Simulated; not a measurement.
# YbSb, r2SCAN: a self-consistent calculation at fixed positions

Program: an electronic-structure code (development build), plane waves with its own PAW datasets. The cell is a known structure type with other elements put in, at an estimated volume. It was generated, and needn't be a real material.

## Input

Lengths are in Å, energies in eV and positions fractional. Keys for the starting density, mixing and convergence are left out.

```yaml
crystal:
  lattice:
    - [0.0, 3.010184, 3.010184]
    - [3.010184, 0.0, 3.010184]
    - [3.010184, 3.010184, 0.0]
  atoms:
    - { symbol: Yb, position: [0.0, 0.0, 0.0] }
    - { symbol: Sb, position: [0.5, 0.5, 0.5] }
kpoints:
  mp_grid: { grid: [5, 5, 5], shift: [0.0, 0.0, 0.0] }
magnetization:
  spin_polarized: false
scf:
  occupations: { method: fermi_dirac }
  lower_state_search: standard
hamiltonian:
  pseudopotentials: { kind: paw }
  xc: r2scan
basis:
  ecutwfc: 500
```

## Result

- Free energy: -20307.0800 eV per cell, -10153.5400 eV per atom (its zero depends on the PAW datasets)
- Energy extrapolated to zero smearing: -20307.0173 eV per cell
- Valence electrons: 39
- k-points at the start of the run: 10
- Spin: not polarised

Electrons near each atom are the smooth valence density's integral over a sphere (radii in Å: Yb 1.40, Sb 1.40). The spheres may overlap, only waves up to 11 Å⁻¹ are summed, and the values aren't ionic charges.

| Atom | Electrons |
|---|---|
| Yb 1 | 22.06 |
| Sb 2 | 13.35 |

Long-wave Fourier components of the smooth valence density, as its integral over the cell times exp(-iG·r), in electrons:

| h k l | d, Å | Re | Im |
|---|---|---|---|
| 0 1 0 | 3.476 | 7.73 | 0.00 |
| 1 0 0 | 3.476 | 7.73 | 0.00 |
| 0 0 1 | 3.476 | 7.73 | 0.00 |
| 1 1 1 | 3.476 | 7.73 | 0.00 |
| 0 1 1 | 3.010 | 25.4 | 0.00 |
| 1 0 1 | 3.010 | 25.4 | 0.00 |
| 1 1 0 | 3.010 | 25.4 | 0.00 |
| 0 1 -1 | 2.128 | 18.9 | 0.00 |
| 1 0 -1 | 2.128 | 18.9 | 0.00 |
| 1 1 2 | 2.128 | 18.9 | 0.00 |
| 1 2 1 | 2.128 | 18.9 | 0.00 |
| 1 -1 0 | 2.128 | 18.9 | 0.00 |
| 2 1 1 | 2.128 | 18.9 | 0.00 |
| 0 1 2 | 1.815 | 5.54 | 0.00 |

This state isn't known to be the ground state.
